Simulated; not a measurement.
# Se4Ce2Rb2, PBEsol +U: a self-consistent calculation at fixed positions

Program: an electronic-structure code (development build), plane waves with its own PAW datasets. The cell is strained, with displaced atoms. It was generated, and needn't be a real material.

## Input

Lengths are in Å, energies in eV and positions fractional. Keys for the starting density, mixing and convergence are left out.

```yaml
crystal:
  lattice:
    - [6.923335, 3.98421, -0.155872]
    - [-2.239205, 3.865438, 0.005863]
    - [-2.418836, 1.196934, 8.029431]
  atoms:
    - { symbol: Se, position: [0.112824, 0.596227, 0.704938] }
    - { symbol: Se, position: [0.611849, 0.163841, 0.704539] }
    - { symbol: Se, position: [0.375213, 0.872715, 0.282451] }
    - { symbol: Se, position: [0.891372, 0.347185, 0.303522] }
    - { symbol: Ce, position: [0.273773, 0.249988, 0.514172] }
    - { symbol: Ce, position: [0.727172, 0.75848, 0.495798] }
    - { symbol: Rb, position: [0.033894, 0.011691, 0.993799] }
    - { symbol: Rb, position: [0.499317, 0.47935, 0.005694] }
kpoints:
  mp_grid: { grid: [3, 4, 3], shift: [0.5, 0.5, 0.5] }
magnetization:
  spin_polarized: false
scf:
  occupations: { method: fermi_dirac }
hamiltonian:
  pseudopotentials: { kind: paw }
  xc: pbesol
  hubbard:
    projectors: all-electron-ortho-atomic
    sites: [{ species: Ce, l: f, u_eff: 4.56 }]
basis:
  ecutwfc: 420
```

## Result

- Free energy: -41108.8687 eV per cell, -5138.6086 eV per atom (its zero depends on the PAW datasets)
- Energy extrapolated to zero smearing: -41108.7433 eV per cell
- Valence electrons: 106
- k-points at the start of the run: 18
- Spin: not polarised

Electrons near each atom are the smooth valence density's integral over a sphere (radii in Å: Se 1.40, Ce 1.40, Rb 1.40). The spheres may overlap, only waves up to 11 Å⁻¹ are summed, and the values aren't ionic charges.

| Atom | Electrons |
|---|---|
| Se 1 | 15.00 |
| Se 2 | 15.08 |
| Se 3 | 15.03 |
| Se 4 | 14.96 |
| Ce 5 | 9.19 |
| Ce 6 | 9.18 |
| Rb 7 | 7.48 |
| Rb 8 | 7.45 |

Eigenvalues of the Hubbard occupation matrices (for one spin):

- Ce 5 4f: 0.00 0.00 0.01 0.01 0.01 0.01 0.51
- Ce 6 4f: 0.00 0.00 0.00 0.01 0.01 0.02 0.52

Long-wave Fourier components of the smooth valence density, as its integral over the cell times exp(-iG·r), in electrons:

| h k l | d, Å | Re | Im |
|---|---|---|---|
| 0 0 1 | 7.996 | -21.3 | 0.56 |
| 1 0 0 | 7.825 | -2.07 | -2.88 |
| 1 0 -1 | 6.260 | 1.06 | -2.37 |
| 1 0 1 | 5.101 | 0.50 | -2.55 |
| 0 1 1 | 4.305 | 4.94 | -3.82 |
| 0 1 0 | 4.300 | -2.05 | -6.39 |
| 0 0 2 | 3.998 | -19.1 | -1.53 |
| 2 0 0 | 3.912 | 4.86 | -2.09 |
| 1 0 -2 | 3.893 | 1.34 | -2.59 |
| 1 -1 -1 | 3.866 | 5.57 | -2.86 |
| 1 1 0 | 3.854 | -2.07 | -0.96 |
| 2 0 -1 | 3.833 | -27.3 | -2.88 |
| 1 -1 0 | 3.688 | -25.8 | -0.19 |
| 1 1 1 | 3.685 | -24.6 | -3.82 |

This state isn't known to be the ground state.
